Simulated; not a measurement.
# P3Rh6, PBE: a self-consistent calculation at fixed positions

Program: an electronic-structure code (development build), plane waves with its own PAW datasets. The cell is a known structure type with other elements put in, at an estimated volume. It was generated, and needn't be a real material.

## Input

Lengths are in Å, energies in eV and positions fractional. Keys for the starting density, mixing and convergence are left out.

```yaml
crystal:
  lattice:
    - [3.071018, 5.319157, 0.0]
    - [-3.071018, 5.319157, 0.0]
    - [0.0, 0.0, 3.545378]
  atoms:
    - { symbol: P, position: [0.3333, 0.3334, 0.0] }
    - { symbol: P, position: [0.6667, 0.6666, 0.0] }
    - { symbol: Rh, position: [0.2575, 0.7425, 0.0] }
    - { symbol: Rh, position: [0.7425, 0.0, 0.0] }
    - { symbol: Rh, position: [0.0, 0.2575, 0.0] }
    - { symbol: Rh, position: [0.5957, 0.4043, 0.5] }
    - { symbol: Rh, position: [0.4043, 0.0, 0.5] }
    - { symbol: Rh, position: [0.0, 0.5957, 0.5] }
    - { symbol: P, position: [0.0, 0.0, 0.5] }
kpoints:
  mp_grid: { grid: [4, 4, 5], shift: [0.0, 0.0, 0.5] }
magnetization:
  spin_polarized: false
scf:
  occupations: { method: fermi_dirac, width: 0.0184 }
  lower_state_search: "off"
hamiltonian:
  pseudopotentials: { kind: paw }
  xc: pbe
basis:
  ecutwfc: 420
```

## Result

- Free energy: -40689.0464 eV per cell, -4521.0052 eV per atom (its zero depends on the PAW datasets)
- Energy extrapolated to zero smearing: -40689.0423 eV per cell
- Valence electrons: 117
- k-points at the start of the run: 21
- Spin: not polarised

Electrons near each atom are the smooth valence density's integral over a sphere (radii in Å: P 1.39, Rh 1.40). The spheres may overlap, only waves up to 11 Å⁻¹ are summed, and the values aren't ionic charges.

| Atom | Electrons |
|---|---|
| P 1 | 5.24 |
| P 2 | 5.24 |
| Rh 3 | 16.82 |
| Rh 4 | 16.82 |
| Rh 5 | 16.82 |
| Rh 6 | 16.44 |
| Rh 7 | 16.43 |
| Rh 8 | 16.44 |
| P 9 | 5.54 |

Long-wave Fourier components of the smooth valence density, as the integral over the cell of the density times exp(-iG·r), in electrons:

| h k l | d, Å | Re | Im |
|---|---|---|---|
| 0 1 0 | 5.319 | 3.71 | 0.00 |
| 1 0 0 | 5.319 | 3.71 | 0.00 |
| 1 1 0 | 5.319 | 3.71 | 0.00 |
| 0 0 1 | 3.545 | 2.27 | 0.00 |
| 1 2 0 | 3.071 | -20.6 | 0.30 |
| 1 -1 0 | 3.071 | -20.6 | 0.30 |
| 2 1 0 | 3.071 | -20.6 | -0.30 |
| 0 1 1 | 2.950 | 13.1 | 0.00 |
| 0 1 -1 | 2.950 | 13.1 | 0.00 |
| 1 1 1 | 2.950 | 13.1 | 0.00 |
| 1 1 -1 | 2.950 | 13.1 | 0.00 |
| 1 0 1 | 2.950 | 13.1 | 0.00 |
| 1 0 -1 | 2.950 | 13.1 | 0.00 |
| 0 2 0 | 2.660 | 6.97 | 0.00 |

This state isn't known to be the ground state.
